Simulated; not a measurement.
# Ba3Cd2As4, LDA: a self-consistent calculation at fixed positions

Program: an electronic-structure code (development build), plane waves with its own PAW datasets. The cell is a slab in vacuum. It was generated, and needn't be a real material.

## Input

Lengths are in Å, energies in eV and positions fractional. Keys for the starting density, mixing and convergence are left out.

```yaml
crystal:
  lattice:
    - [7.385393, 0.0, 0.0]
    - [3.126885, -8.324383, 0.0]
    - [0.0, 0.0, 20.87863821]
  atoms:
    - { symbol: Ba, position: [0.478073, 0.16408, 0.57569143] }
    - { symbol: Ba, position: [0.592306, 0.644095, 0.51820934] }
    - { symbol: Ba, position: [0.035061, 0.908233, 0.54973579] }
    - { symbol: Cd, position: [0.953246, 0.652907, 0.40711468] }
    - { symbol: Cd, position: [0.032646, 0.299182, 0.47889378] }
    - { symbol: As, position: [0.839805, 0.27812, 0.59288533] }
    - { symbol: As, position: [0.242716, 0.494901, 0.49938524] }
    - { symbol: As, position: [0.688243, 0.965458, 0.43599386] }
    - { symbol: As, position: [0.355626, 0.96547, 0.44107997] }
kpoints:
  mp_grid: { grid: [3, 2, 1], shift: [0.0, 0.0, 0.0] }
magnetization:
  spin_polarized: false
scf:
  occupations: { method: methfessel_paxton, width: 0.1512 }
  lower_state_search: "off"
hamiltonian:
  pseudopotentials: { kind: paw }
  xc: lda
efield:
  axis: 3
  dipole_correction: true
basis:
  ecutwfc: 420
```

## Result

- Free energy: -52668.8857 eV per cell, -5852.0984 eV per atom (its zero depends on the PAW datasets)
- Energy extrapolated to zero smearing: -52668.8856 eV per cell
- Valence electrons: 130
- k-points at the start of the run: 4
- Spin: not polarised

Electrons near each atom are the smooth valence density's integral over a sphere (radii in Å: Ba 1.40, Cd 1.40, As 1.40). The spheres may overlap, only waves up to 11 Å⁻¹ are summed, and the values aren't ionic charges.

| Atom | Electrons |
|---|---|
| Ba 1 | 7.35 |
| Ba 2 | 7.34 |
| Ba 3 | 7.35 |
| Cd 4 | 18.61 |
| Cd 5 | 18.64 |
| As 6 | 13.88 |
| As 7 | 13.89 |
| As 8 | 13.87 |
| As 9 | 13.89 |

Long-wave Fourier components of the smooth valence density, as its integral over the cell times exp(-iG·r), in electrons:

| h k l | d, Å | Re | Im |
|---|---|---|---|
| 0 0 1 | 20.879 | -119 | -8.17 |
| 0 0 2 | 10.439 | 88.2 | 15.3 |
| 0 1 0 | 8.324 | 0.55 | -7.24 |
| 0 1 1 | 7.732 | 17.3 | 5.32 |
| 0 1 -1 | 7.732 | -17.2 | 8.95 |
| 0 0 3 | 6.960 | -49.5 | -20.1 |
| 1 0 0 | 6.914 | 23.3 | 2.86 |
| 1 1 0 | 6.575 | -24.6 | -0.33 |
| 1 0 1 | 6.563 | -23.0 | -4.28 |
| 1 0 -1 | 6.563 | -17.7 | 4.49 |
| 0 1 2 | 6.508 | -29.5 | -2.81 |
| 0 1 -2 | 6.508 | 25.3 | -11.1 |
| 1 1 1 | 6.271 | 29.2 | 21.0 |
| 1 1 -1 | 6.271 | 15.9 | -18.6 |

This state isn't known to be the ground state.
